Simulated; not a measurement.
# H4Hf2, r2SCAN: a self-consistent calculation at fixed positions

Program: an electronic-structure code (development build), plane waves with its own PAW datasets. The cell is a known structure type with other elements put in, at an estimated volume. It was generated, and needn't be a real material.

## Input

Lengths are in Å, energies in eV and positions fractional. Keys for the starting density, mixing and convergence are left out.

```yaml
crystal:
  lattice:
    - [0.0, 3.372144, 3.372144]
    - [3.372144, 0.0, 3.372144]
    - [3.372144, 3.372144, 0.0]
  atoms:
    - { symbol: H, position: [0.625, 0.625, 0.625] }
    - { symbol: H, position: [0.125, 0.625, 0.625] }
    - { symbol: H, position: [0.625, 0.625, 0.125] }
    - { symbol: H, position: [0.625, 0.125, 0.625] }
    - { symbol: Hf, position: [0.0, 0.0, 0.0] }
    - { symbol: Hf, position: [0.25, 0.25, 0.25] }
kpoints:
  mp_grid: { grid: [5, 5, 5], shift: [0.0, 0.0, 0.0] }
magnetization:
  spin_polarized: false
scf:
  occupations: { method: fermi_dirac }
  lower_state_search: "off"
hamiltonian:
  pseudopotentials: { kind: paw }
  xc: r2scan
basis:
  ecutwfc: 500
```

## Result

- Free energy: -31523.4202 eV per cell, -5253.9034 eV per atom (its zero depends on the PAW datasets)
- Energy extrapolated to zero smearing: -31523.2984 eV per cell
- Valence electrons: 56
- k-points at the start of the run: 10
- Spin: not polarised

Electrons near each atom are the smooth valence density's integral over a sphere (radii in Å: H 0.66, Hf 1.40). The spheres may overlap, only waves up to 11 Å⁻¹ are summed, and the values aren't ionic charges.

| Atom | Electrons |
|---|---|
| H 1 | 0.50 |
| H 2 | 0.50 |
| H 3 | 0.50 |
| H 4 | 0.50 |
| Hf 5 | 23.86 |
| Hf 6 | 23.86 |

Long-wave Fourier components of the smooth valence density, as its integral over the cell times exp(-iG·r), in electrons:

| h k l | d, Å | Re | Im |
|---|---|---|---|
| 0 1 0 | 3.894 | 18.8 | -18.8 |
| 1 0 0 | 3.894 | 18.8 | -18.8 |
| 0 0 1 | 3.894 | 18.8 | -18.8 |
| 1 1 1 | 3.894 | 18.8 | 18.8 |
| 0 1 -1 | 2.385 | 29.1 | 0.00 |
| 1 0 -1 | 2.385 | 29.1 | 0.00 |
| 1 2 1 | 2.385 | 29.1 | 0.00 |
| 1 -1 0 | 2.385 | 29.1 | 0.00 |
| 2 1 1 | 2.385 | 29.1 | 0.00 |
| 1 1 2 | 2.385 | 29.1 | 0.00 |
| 0 2 1 | 2.034 | 12.9 | 12.9 |
| 1 1 -1 | 2.034 | 12.9 | -12.9 |
| 1 2 0 | 2.034 | 12.9 | 12.9 |
| 2 0 1 | 2.034 | 12.9 | 12.9 |

This state isn't known to be the ground state.
